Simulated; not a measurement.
# ZrCs2Cl6, HSE06: a self-consistent calculation at fixed positions

Program: an electronic-structure code (development build), plane waves with its own PAW datasets. The cell is a known structure type with other elements put in, at an estimated volume. It was generated, and needn't be a real material.

## Input

Lengths are in Å, energies in eV and positions fractional. Keys for the starting density, mixing and convergence are left out.

```yaml
crystal:
  lattice:
    - [0.0, 5.078442, 5.078442]
    - [5.078442, 0.0, 5.078442]
    - [5.078442, 5.078442, 0.0]
  atoms:
    - { symbol: Zr, position: [0.0, 0.0, 0.0] }
    - { symbol: Cs, position: [0.25, 0.25, 0.25] }
    - { symbol: Cs, position: [0.75, 0.75, 0.75] }
    - { symbol: Cl, position: [0.76, 0.24, 0.24] }
    - { symbol: Cl, position: [0.24, 0.76, 0.24] }
    - { symbol: Cl, position: [0.24, 0.76, 0.76] }
    - { symbol: Cl, position: [0.76, 0.24, 0.76] }
    - { symbol: Cl, position: [0.24, 0.24, 0.76] }
    - { symbol: Cl, position: [0.76, 0.76, 0.24] }
kpoints:
  mp_grid: { grid: [2, 2, 2], shift: [0, 0, 0] }
magnetization:
  spin_polarized: false
scf:
  occupations: { method: methfessel_paxton, width: 0.0418 }
hamiltonian:
  pseudopotentials: { kind: paw }
  xc: hse06
basis:
  ecutwfc: 420
```

## Result

The hybrid ran on the mesh above. Its free energy and density were then corrected to a 3×3×3 mesh, by adding the change that a PBE run showed between the two meshes.

- Free energy: -22037.1480 eV per cell, -2448.5720 eV per atom (its zero depends on the PAW datasets)
- Valence electrons: 72
- k-points at the start of the run: 3
- Spin: not polarised

Electrons near each atom are the smooth valence density's integral over a sphere (radii in Å: Zr 1.40, Cs 1.40, Cl 1.28). The spheres may overlap, only waves up to 11 Å⁻¹ are summed, and the values aren't ionic charges.

| Atom | Electrons |
|---|---|
| Zr 1 | 10.01 |
| Cs 2 | 6.70 |
| Cs 3 | 6.70 |
| Cl 4 | 6.29 |
| Cl 5 | 6.29 |
| Cl 6 | 6.29 |
| Cl 7 | 6.29 |
| Cl 8 | 6.29 |
| Cl 9 | 6.29 |

Long-wave Fourier components of the smooth valence density, as its integral over the cell times exp(-iG·r), in electrons:

| h k l | d, Å | Re | Im |
|---|---|---|---|
| 0 0 1 | 5.864 | 11.6 | 0.00 |
| 0 1 0 | 5.864 | 11.6 | 0.00 |
| 1 0 0 | 5.864 | 11.6 | 0.00 |
| 1 1 1 | 5.864 | 11.6 | 0.00 |
| 0 1 1 | 5.078 | 8.30 | 0.00 |
| 1 0 1 | 5.078 | 8.30 | 0.00 |
| 1 1 0 | 5.078 | 8.30 | 0.00 |
| 0 1 -1 | 3.591 | 6.40 | 0.00 |
| 1 0 -1 | 3.591 | 6.40 | 0.00 |
| 1 1 2 | 3.591 | 6.40 | 0.00 |
| 1 -1 0 | 3.591 | 6.40 | 0.00 |
| 1 2 1 | 3.591 | 6.40 | 0.00 |
| 2 1 1 | 3.591 | 6.40 | 0.00 |
| 0 1 2 | 3.062 | 5.41 | 0.00 |

This state isn't known to be the ground state.
